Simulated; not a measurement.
# B4Mo2, PBEsol: a self-consistent calculation at fixed positions

Program: an electronic-structure code (development build), plane waves with its own PAW datasets. The cell is strained, with displaced atoms. It was generated, and needn't be a real material.

## Input

Lengths are in Å, energies in eV and positions fractional. Keys for the starting density, mixing and convergence are left out.

```yaml
crystal:
  lattice:
    - [4.433651, 2.4207, -0.234597]
    - [-1.593805, 2.621482, -0.031883]
    - [-0.10702, -0.100661, 3.075422]
  atoms:
    - { symbol: B, position: [0.151356, 0.470778, 0.496345] }
    - { symbol: B, position: [0.66183, 0.998229, 0.510002] }
    - { symbol: B, position: [0.316372, 0.002763, 0.487985] }
    - { symbol: B, position: [0.817681, 0.503433, 0.498273] }
    - { symbol: Mo, position: [0.997032, 0.986279, 0.983615], spin: 2, spin_axis: [-0.27614, 0.75049, -0.60043] }
    - { symbol: Mo, position: [0.513279, 0.502998, 0.00257], spin: 2, spin_axis: [-0.05578, 0.13887, -0.98874] }
kpoints:
  mp_grid: { grid: [4, 6, 6], shift: [0.0, 0.0, 0.0] }
magnetization:
  noncollinear: true
  spin_orbit: false
scf:
  occupations: { method: fermi_dirac, width: 0.0178 }
hamiltonian:
  pseudopotentials: { kind: paw }
  xc: pbesol
basis:
  ecutwfc: 420
```

## Result

- Free energy: -10406.3623 eV per cell, -1734.3937 eV per atom (its zero depends on the PAW datasets)
- Energy extrapolated to zero smearing: -10406.3610 eV per cell
- Valence electrons: 40
- k-points at the start of the run: 76
- Spin: spinor wavefunctions, with every site's spin moment under 0.01 μB

Electrons near each atom are the smooth valence density's integral over a sphere (radii in Å: B 1.15, Mo 1.40). The spheres may overlap, only waves up to 11 Å⁻¹ are summed, and the values aren't ionic charges.

| Atom | Electrons |
|---|---|
| B 1 | 3.71 |
| B 2 | 3.80 |
| B 3 | 3.69 |
| B 4 | 3.90 |
| Mo 5 | 13.53 |
| Mo 6 | 13.47 |

Long-wave Fourier components of the smooth valence density, as the integral over the cell of the density times exp(-iG·r), in electrons:

| h k l | d, Å | Re | Im |
|---|---|---|---|
| 1 0 0 | 5.029 | 0.18 | 1.23 |
| 0 0 1 | 3.065 | 9.98 | 0.62 |
| 0 1 0 | 3.064 | -0.01 | 0.58 |
| 1 0 -1 | 2.733 | 0.07 | -0.15 |
| 1 -1 0 | 2.674 | 11.5 | -1.03 |
| 1 1 0 | 2.562 | 10.5 | -0.33 |
| 1 0 1 | 2.515 | -0.23 | 1.35 |
| 2 0 0 | 2.515 | 10.2 | -1.23 |
| 0 1 -1 | 2.194 | 0.01 | 0.05 |
| 0 1 1 | 2.141 | -0.09 | 1.27 |
| 1 -1 -1 | 2.044 | 10.1 | -0.94 |
| 2 0 -1 | 2.040 | 10.2 | -0.79 |
| 1 1 -1 | 2.035 | 10.4 | -0.21 |
| 2 -1 0 | 1.991 | 0.07 | 0.40 |

This state isn't known to be the ground state.
